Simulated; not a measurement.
# O6Ti2La2, a composed functional: a self-consistent calculation at fixed positions

Program: an electronic-structure code (development build), plane waves with its own PAW datasets. The cell is disordered. It was generated, and needn't be a real material.

## Input

Lengths are in Å, energies in eV and positions fractional. Keys for the starting density, mixing and convergence are left out.

```yaml
crystal:
  lattice:
    - [5.432408, 0.227001, 0.380697]
    - [-0.256999, 5.636554, 0.165375]
    - [-0.189189, 0.283232, 4.021909]
  atoms:
    - { symbol: O, position: [0.819183, 0.900473, 0.773386] }
    - { symbol: O, position: [0.965624, 0.255444, 0.217853] }
    - { symbol: O, position: [0.010523, 0.178425, 0.860264] }
    - { symbol: O, position: [0.434887, 0.377088, 0.214621] }
    - { symbol: O, position: [0.132908, 0.157408, 0.510881] }
    - { symbol: O, position: [0.566519, 0.847988, 0.612816] }
    - { symbol: Ti, position: [0.761854, 0.56229, 0.047335] }
    - { symbol: Ti, position: [0.682677, 0.240756, 0.589824] }
    - { symbol: La, position: [0.243502, 0.534653, 0.686494] }
    - { symbol: La, position: [0.36725, 0.973476, 0.102107] }
kpoints:
  mp_grid: { grid: [4, 3, 5], shift: [0.0, 0.5, 0.5] }
magnetization:
  spin_polarized: false
scf:
  occupations: { method: fermi_dirac }
  lower_state_search: "off"
hamiltonian:
  pseudopotentials: { kind: paw }
  xc: { exchange: rpbe, correlation: pbe }
basis:
  ecutwfc: 420
```

## Result

- Free energy: -20933.2872 eV per cell, -2093.3287 eV per atom (its zero depends on the PAW datasets)
- Energy extrapolated to zero smearing: -20933.1685 eV per cell
- Valence electrons: 82
- k-points at the start of the run: 31
- Spin: not polarised

Electrons near each atom are the smooth valence density's integral over a sphere (radii in Å: O 0.95, Ti 1.40, La 1.40). The spheres may overlap, only waves up to 11 Å⁻¹ are summed, and the values aren't ionic charges.

| Atom | Electrons |
|---|---|
| O 1 | 5.62 |
| O 2 | 5.76 |
| O 3 | 5.79 |
| O 4 | 5.72 |
| O 5 | 5.76 |
| O 6 | 5.71 |
| Ti 7 | 11.12 |
| Ti 8 | 11.31 |
| La 9 | 8.53 |
| La 10 | 8.55 |

Long-wave Fourier components of the smooth valence density, as its integral over the cell times exp(-iG·r), in electrons:

| h k l | d, Å | Re | Im |
|---|---|---|---|
| 0 1 0 | 5.616 | 0.04 | -14.4 |
| 1 0 0 | 5.449 | -1.72 | 7.33 |
| 0 0 1 | 4.014 | 0.62 | 6.77 |
| 1 -1 0 | 3.919 | 2.68 | 5.83 |
| 1 1 0 | 3.902 | -0.16 | -10.1 |
| 0 1 1 | 3.435 | -10.0 | 12.6 |
| 1 0 1 | 3.273 | -1.08 | 5.40 |
| 1 0 -1 | 3.192 | 9.00 | -0.09 |
| 0 1 -1 | 3.119 | -0.77 | 0.44 |
| 1 1 1 | 2.932 | -13.7 | -7.19 |
| 1 -1 -1 | 2.880 | 15.1 | -7.08 |
| 0 2 0 | 2.808 | -3.44 | -0.48 |
| 1 -1 1 | 2.734 | -5.17 | -8.83 |
| 2 0 0 | 2.724 | -4.64 | -0.51 |

This state isn't known to be the ground state.
